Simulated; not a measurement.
# O6Ge2Cu2Cl, r2SCAN: a self-consistent calculation at fixed positions

Program: an electronic-structure code (development build), plane waves with its own PAW datasets. The cell is a crystal's, with a point defect. It was generated, and needn't be a real material.

## Input

Lengths are in Å, energies in eV and positions fractional. Keys for the starting density, mixing and convergence are left out.

```yaml
crystal:
  lattice:
    - [5.216849, -0.016324, -0.012975]
    - [-0.028907, 9.14858, -0.031202]
    - [-0.00792, -0.010756, 3.167716]
  atoms:
    - { symbol: O, position: [0.821396, 0.170398, 0.588266] }
    - { symbol: O, position: [0.179122, 0.660176, 0.527836] }
    - { symbol: O, position: [0.297711, 0.983534, 0.022663] }
    - { symbol: O, position: [0.708419, 0.483648, 0.952198] }
    - { symbol: Ge, position: [0.099239, 0.998087, 0.459949] }
    - { symbol: Ge, position: [0.919164, 0.489915, 0.459034] }
    - { symbol: Cu, position: [0.525697, 0.252114, 0.988232] }
    - { symbol: Cu, position: [0.506412, 0.732848, 0.942984] }
    - { symbol: O, position: [0.808737, 0.856607, 0.539493] }
    - { symbol: O, position: [0.178912, 0.342231, 0.518507] }
    - { symbol: Cl, position: [0.439153, 0.457997, 0.566874] }
kpoints:
  mp_grid: { grid: [4, 2, 6], shift: [0.5, 0.5, 0.0] }
magnetization:
  spin_polarized: false
scf:
  occupations: { method: methfessel_paxton, width: 0.1624 }
  lower_state_search: "off"
hamiltonian:
  pseudopotentials: { kind: paw }
  xc: r2scan
basis:
  ecutwfc: 500
```

## Result

- Free energy: -26346.4637 eV per cell, -2395.1331 eV per atom (its zero depends on the PAW datasets)
- Energy extrapolated to zero smearing: -26346.4583 eV per cell
- Valence electrons: 109
- k-points at the start of the run: 24
- Spin: not polarised

Electrons near each atom are the smooth valence density's integral over a sphere (radii in Å: O 0.95, Ge 1.40, Cu 1.40, Cl 1.28). The spheres may overlap, only waves up to 11 Å⁻¹ are summed, and the values aren't ionic charges.

| Atom | Electrons |
|---|---|
| O 1 | 5.43 |
| O 2 | 5.47 |
| O 3 | 5.67 |
| O 4 | 5.75 |
| Ge 5 | 13.29 |
| Ge 6 | 13.36 |
| Cu 7 | 18.15 |
| Cu 8 | 17.90 |
| O 9 | 5.42 |
| O 10 | 5.66 |
| Cl 11 | 6.80 |

Long-wave Fourier components of the smooth valence density, as its integral over the cell times exp(-iG·r), in electrons:

| h k l | d, Å | Re | Im |
|---|---|---|---|
| 0 1 0 | 9.148 | -8.16 | -2.89 |
| 1 0 0 | 5.217 | -12.9 | 0.69 |
| 0 2 0 | 4.574 | -4.18 | 3.99 |
| 1 -1 0 | 4.544 | 1.95 | -9.89 |
| 1 1 0 | 4.519 | 8.88 | -9.60 |
| 1 -2 0 | 3.450 | 38.4 | -6.77 |
| 1 2 0 | 3.429 | 37.3 | -3.43 |
| 0 0 1 | 3.168 | -1.63 | 8.43 |
| 0 3 0 | 3.049 | 3.38 | -1.10 |
| 0 1 -1 | 3.000 | 4.27 | 2.91 |
| 0 1 1 | 2.987 | -0.86 | -2.38 |
| 1 0 -1 | 2.714 | -43.9 | 13.9 |
| 1 0 1 | 2.702 | -51.0 | -4.27 |
| 1 -3 0 | 2.640 | -2.40 | -30.8 |

This state isn't known to be the ground state.
